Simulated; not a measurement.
# Ir2Be2, PBE: a self-consistent calculation at fixed positions

Program: an electronic-structure code (development build), plane waves with its own PAW datasets. The cell is a known structure type with other elements put in, then strained and with its atoms displaced. It was generated, and needn't be a real material.

## Input

Lengths are in Å, energies in eV and positions fractional. Keys for the starting density, mixing and convergence are left out.

```yaml
crystal:
  lattice:
    - [2.740995, 3.048618, 0.017444]
    - [2.896829, -3.182194, 0.067529]
    - [-0.041026, 0.020728, -2.588447]
  atoms:
    - { symbol: Ir, position: [0.242335, 0.775515, 0.517057] }
    - { symbol: Ir, position: [0.800442, 0.201141, 0.464398] }
    - { symbol: Be, position: [0.273319, 0.306785, 0.964203] }
    - { symbol: Be, position: [0.749601, 0.715533, 0.066275] }
kpoints:
  mp_grid: { grid: [5, 4, 7], shift: [0.5, 0.5, 0.0] }
magnetization:
  spin_polarized: false
scf:
  occupations: { method: fermi_dirac }
  lower_state_search: "off"
hamiltonian:
  pseudopotentials: { kind: paw }
  xc: pbe
basis:
  ecutwfc: 420
```

## Result

- Free energy: -24057.3938 eV per cell, -6014.3484 eV per atom (its zero depends on the PAW datasets)
- Energy extrapolated to zero smearing: -24057.3584 eV per cell
- Valence electrons: 38
- k-points at the start of the run: 70
- Spin: not polarised

Electrons near each atom are the smooth valence density's integral over a sphere (radii in Å: Ir 1.40, Be 1.31). The spheres may overlap, only waves up to 11 Å⁻¹ are summed, and the values aren't ionic charges.

| Atom | Electrons |
|---|---|
| Ir 1 | 16.25 |
| Ir 2 | 16.24 |
| Be 3 | 2.46 |
| Be 4 | 2.49 |

Long-wave Fourier components of the smooth valence density, as its integral over the cell times exp(-iG·r), in electrons:

| h k l | d, Å | Re | Im |
|---|---|---|---|
| 0 1 0 | 4.280 | 5.32 | 0.49 |
| 1 0 0 | 4.079 | 4.40 | -0.60 |
| 1 -1 0 | 3.112 | -17.2 | 3.94 |
| 1 1 0 | 2.815 | 17.6 | -0.98 |
| 0 0 1 | 2.587 | -15.9 | -1.07 |
| 0 1 -1 | 2.248 | -1.19 | -0.01 |
| 1 0 -1 | 2.197 | -4.61 | 0.87 |
| 0 1 1 | 2.182 | -5.00 | -0.69 |
| 1 0 1 | 2.173 | -0.09 | 0.00 |
| 0 2 0 | 2.140 | -11.5 | -1.62 |
| 2 0 0 | 2.039 | -10.7 | 2.91 |
| 1 -1 1 | 2.004 | 10.9 | -1.64 |
| 1 -2 0 | 1.978 | -6.51 | 1.85 |
| 1 -1 -1 | 1.975 | 8.95 | -2.38 |

This state isn't known to be the ground state.
